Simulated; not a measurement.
# LuSn3, PBE: a self-consistent calculation at fixed positions

Program: an electronic-structure code (development build), plane waves with its own PAW datasets. The cell is a known structure type with other elements put in, at an estimated volume. It was generated, and needn't be a real material.

## Input

Lengths are in Å, energies in eV and positions fractional. Keys for the starting density, mixing and convergence are left out.

```yaml
crystal:
  lattice:
    - [4.509695, 0.0, 0.0]
    - [0.0, 4.509695, 0.0]
    - [0.0, 0.0, 4.509695]
  atoms:
    - { symbol: Lu, position: [0.0, 0.0, 0.0] }
    - { symbol: Sn, position: [0.0, 0.5, 0.5] }
    - { symbol: Sn, position: [0.5, 0.0, 0.5] }
    - { symbol: Sn, position: [0.5, 0.5, 0.0] }
kpoints:
  mp_grid: { grid: [4, 4, 4], shift: [0.5, 0.5, 0.5] }
magnetization:
  spin_polarized: false
scf:
  occupations: { method: fermi_dirac }
  lower_state_search: "off"
hamiltonian:
  pseudopotentials: { kind: paw }
  xc: pbe
basis:
  ecutwfc: 420
```

## Result

- Free energy: -32806.0312 eV per cell, -8201.5078 eV per atom (its zero depends on the PAW datasets)
- Energy extrapolated to zero smearing: -32805.9810 eV per cell
- Valence electrons: 67
- k-points at the start of the run: 4
- Spin: not polarised

Electrons near each atom are the smooth valence density's integral over a sphere (radii in Å: Lu 1.40, Sn 1.40). The spheres may overlap, only waves up to 11 Å⁻¹ are summed, and the values aren't ionic charges.

| Atom | Electrons |
|---|---|
| Lu 1 | 22.94 |
| Sn 2 | 12.35 |
| Sn 3 | 12.35 |
| Sn 4 | 12.35 |

Long-wave Fourier components of the smooth valence density, as its integral over the cell times exp(-iG·r), in electrons:

| h k l | d, Å | Re | Im |
|---|---|---|---|
| 0 0 1 | 4.510 | 9.95 | 0.00 |
| 0 1 0 | 4.510 | 9.95 | 0.00 |
| 1 0 0 | 4.510 | 9.95 | 0.00 |
| 0 1 1 | 3.189 | 9.11 | 0.00 |
| 0 1 -1 | 3.189 | 9.11 | 0.00 |
| 1 0 1 | 3.189 | 9.11 | 0.00 |
| 1 0 -1 | 3.189 | 9.11 | 0.00 |
| 1 1 0 | 3.189 | 9.11 | 0.00 |
| 1 -1 0 | 3.189 | 9.11 | 0.00 |
| 1 1 1 | 2.604 | 37.0 | 0.00 |
| 1 1 -1 | 2.604 | 37.0 | 0.00 |
| 1 -1 1 | 2.604 | 37.0 | 0.00 |
| 1 -1 -1 | 2.604 | 37.0 | 0.00 |
| 0 0 2 | 2.255 | 32.2 | 0.00 |

This state isn't known to be the ground state.
